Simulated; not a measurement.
# W2Co2Ba4O12, PBE +U: a self-consistent calculation at fixed positions

Program: an electronic-structure code (development build), plane waves with its own PAW datasets. The cell is a known structure type with other elements put in, at an estimated volume. It was generated, and needn't be a real material.

## Input

Lengths are in Å, energies in eV and positions fractional. Keys for the starting density, mixing and convergence are left out.

```yaml
crystal:
  lattice:
    - [0.0, 4.02565254, 4.02565254]
    - [8.05130508, 0.0, 8.05130508]
    - [4.02565254, 4.02565254, 0.0]
  atoms:
    - { symbol: W, position: [0.0, 0.0, 0.0] }
    - { symbol: W, position: [0.0, 0.5, 0.0] }
    - { symbol: Co, position: [0.5, 0.25, 0.5] }
    - { symbol: Co, position: [0.5, 0.75, 0.5] }
    - { symbol: Ba, position: [0.25, 0.125, 0.25] }
    - { symbol: Ba, position: [0.25, 0.625, 0.25] }
    - { symbol: Ba, position: [0.75, 0.375, 0.75] }
    - { symbol: Ba, position: [0.75, 0.875, 0.75] }
    - { symbol: O, position: [0.77, 0.115, 0.23] }
    - { symbol: O, position: [0.77, 0.615, 0.23] }
    - { symbol: O, position: [0.23, 0.385, 0.23] }
    - { symbol: O, position: [0.23, 0.885, 0.23] }
    - { symbol: O, position: [0.23, 0.385, 0.77] }
    - { symbol: O, position: [0.23, 0.885, 0.77] }
    - { symbol: O, position: [0.77, 0.115, 0.77] }
    - { symbol: O, position: [0.77, 0.615, 0.77] }
    - { symbol: O, position: [0.23, 0.115, 0.77] }
    - { symbol: O, position: [0.23, 0.615, 0.77] }
    - { symbol: O, position: [0.77, 0.385, 0.23] }
    - { symbol: O, position: [0.77, 0.885, 0.23] }
kpoints:
  mp_grid: { grid: [4, 2, 4], shift: [0.0, 0.5, 0.0] }
magnetization:
  spin_polarized: true
scf:
  occupations: { method: fermi_dirac }
hamiltonian:
  pseudopotentials: { kind: paw }
  xc: pbe
  hubbard:
    projectors: all-electron-ortho-atomic
    sites:
      - { species: Co, l: d, u_eff: 6.41 }
      - { species: W, l: d, u_eff: 1.64 }
basis:
  ecutwfc: 420
```

## Result

- Free energy: -61637.9050 eV per cell, -3081.8953 eV per atom (its zero depends on the PAW datasets)
- Energy extrapolated to zero smearing: -61637.9050 eV per cell
- Valence electrons: 174
- k-points at the start of the run: 16 (the crystal's symmetry wasn't imposed)
- Spin: collinear
- Total spin moment of the cell: about 0.0 μB

Electrons near each atom are the smooth valence density's integral over a sphere (radii in Å: W 1.40, Co 1.39, Ba 1.40, O 0.95). The spheres may overlap, only waves up to 11 Å⁻¹ are summed, and the values aren't ionic charges. The spin moments are the program's own, from other spheres that don't overlap.

| Atom | Electrons | Spin moment, μB |
|---|---|---|
| W 1 | 14.33 | 0.00 |
| W 2 | 14.33 | 0.00 |
| Co 3 | 16.12 | -2.67 |
| Co 4 | 16.12 | 2.67 |
| Ba 5 | 7.40 | 0.00 |
| Ba 6 | 7.40 | 0.00 |
| Ba 7 | 7.40 | 0.00 |
| Ba 8 | 7.40 | 0.00 |
| O 9 | 5.81 | -0.02 |
| O 10 | 5.81 | 0.02 |
| O 11 | 5.81 | -0.02 |
| O 12 | 5.81 | 0.02 |
| O 13 | 5.81 | -0.02 |
| O 14 | 5.81 | 0.02 |
| O 15 | 5.81 | -0.02 |
| O 16 | 5.81 | 0.02 |
| O 17 | 5.81 | -0.02 |
| O 18 | 5.81 | 0.02 |
| O 19 | 5.81 | -0.02 |
| O 20 | 5.81 | 0.02 |

Long-wave Fourier components of the smooth valence density, as its integral over the cell times exp(-iG·r), in electrons:

| h k l | d, Å | Re | Im |
|---|---|---|---|
| 0 0 1 | 4.648 | -0.68 | 0.00 |
| 0 2 0 | 4.648 | -0.68 | 0.00 |
| 1 0 0 | 4.648 | -0.68 | 0.00 |
| 1 2 1 | 4.648 | -0.71 | 0.00 |
| 0 2 1 | 4.026 | 46.7 | 0.00 |
| 1 0 1 | 4.026 | 46.7 | 0.00 |
| 1 2 0 | 4.026 | 46.7 | 0.00 |
| 0 2 -1 | 2.847 | 33.5 | 0.00 |
| 1 0 -1 | 2.847 | 33.5 | 0.00 |
| 1 2 2 | 2.847 | 33.6 | 0.00 |
| 1 4 1 | 2.847 | 33.6 | 0.00 |
| 1 -2 0 | 2.847 | 33.5 | 0.00 |
| 2 2 1 | 2.847 | 33.6 | 0.00 |
| 0 2 2 | 2.428 | -13.0 | 0.00 |

This state isn't known to be the ground state.
